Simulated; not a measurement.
# Si4Ta4Ir4, PBE with spin-orbit coupling: a self-consistent calculation at fixed positions

Program: an electronic-structure code (development build), plane waves with its own PAW datasets. The cell is strained, with displaced atoms. It was generated, and needn't be a real material.

## Input

Lengths are in Å, energies in eV and positions fractional. Keys for the starting density, mixing and convergence are left out.

```yaml
crystal:
  lattice:
    - [6.390479, -0.010562, -0.024643]
    - [-0.006268, 3.810247, -0.005359]
    - [-0.028068, -0.010284, 7.253817]
  atoms:
    - { symbol: Si, position: [0.725362, 0.223984, 0.36566] }
    - { symbol: Si, position: [0.728693, 0.746883, 0.881794] }
    - { symbol: Si, position: [0.203483, 0.258657, 0.126865] }
    - { symbol: Si, position: [0.284724, 0.776432, 0.632921] }
    - { symbol: Ta, position: [0.009806, 0.202375, 0.617757] }
    - { symbol: Ta, position: [0.495928, 0.68886, 0.168216] }
    - { symbol: Ta, position: [0.459892, 0.313205, 0.820814] }
    - { symbol: Ta, position: [0.001508, 0.739094, 0.324044] }
    - { symbol: Ir, position: [0.349104, 0.188957, 0.45003] }
    - { symbol: Ir, position: [0.166714, 0.77516, 0.939948] }
    - { symbol: Ir, position: [0.869883, 0.222335, 0.056356] }
    - { symbol: Ir, position: [0.64386, 0.770326, 0.551691] }
kpoints:
  mp_grid: { grid: [3, 5, 3], shift: [0.0, 0.0, 0.5] }
magnetization:
  noncollinear: true
  spin_orbit: true
scf:
  occupations: { method: gaussian, width: 0.0159 }
hamiltonian:
  pseudopotentials: { kind: paw_fr }
  xc: pbe
basis:
  ecutwfc: 420
```

## Result

- Free energy: -90235.9104 eV per cell, -7519.6592 eV per atom (its zero depends on the PAW datasets)
- Energy extrapolated to zero smearing: -90235.9102 eV per cell
- Valence electrons: 136
- k-points at the start of the run: 23
- Spin: spinor wavefunctions, with every site's spin moment under 0.01 μB

Electrons near each atom are the smooth valence density's integral over a sphere (radii in Å: Si 1.40, Ta 1.40, Ir 1.40). The spheres may overlap, only waves up to 11 Å⁻¹ are summed, and the values aren't ionic charges.

| Atom | Electrons |
|---|---|
| Si 1 | 4.39 |
| Si 2 | 4.02 |
| Si 3 | 4.64 |
| Si 4 | 4.92 |
| Ta 5 | 11.41 |
| Ta 6 | 11.29 |
| Ta 7 | 11.43 |
| Ta 8 | 11.37 |
| Ir 9 | 16.64 |
| Ir 10 | 16.45 |
| Ir 11 | 16.43 |
| Ir 12 | 16.48 |

Long-wave Fourier components of the smooth valence density, as the integral over the cell of the density times exp(-iG·r), in electrons:

| h k l | d, Å | Re | Im |
|---|---|---|---|
| 0 0 1 | 7.254 | -3.17 | -1.79 |
| 1 0 0 | 6.390 | -0.58 | -6.13 |
| 1 0 -1 | 4.814 | 7.49 | 2.19 |
| 1 0 1 | 4.777 | 14.6 | -5.84 |
| 0 1 0 | 3.810 | 6.09 | 1.22 |
| 0 0 2 | 3.627 | 22.9 | -2.04 |
| 0 1 -1 | 3.377 | -11.3 | 0.70 |
| 0 1 1 | 3.369 | -1.53 | 2.61 |
| 1 -1 0 | 3.277 | 7.41 | 1.71 |
| 1 1 0 | 3.268 | 4.61 | -5.00 |
| 2 0 0 | 3.195 | 10.6 | 3.01 |
| 1 0 -2 | 3.165 | -13.4 | 1.97 |
| 1 0 2 | 3.144 | 20.4 | -1.67 |
| 1 -1 -1 | 2.988 | -20.5 | -1.00 |

This state isn't known to be the ground state.
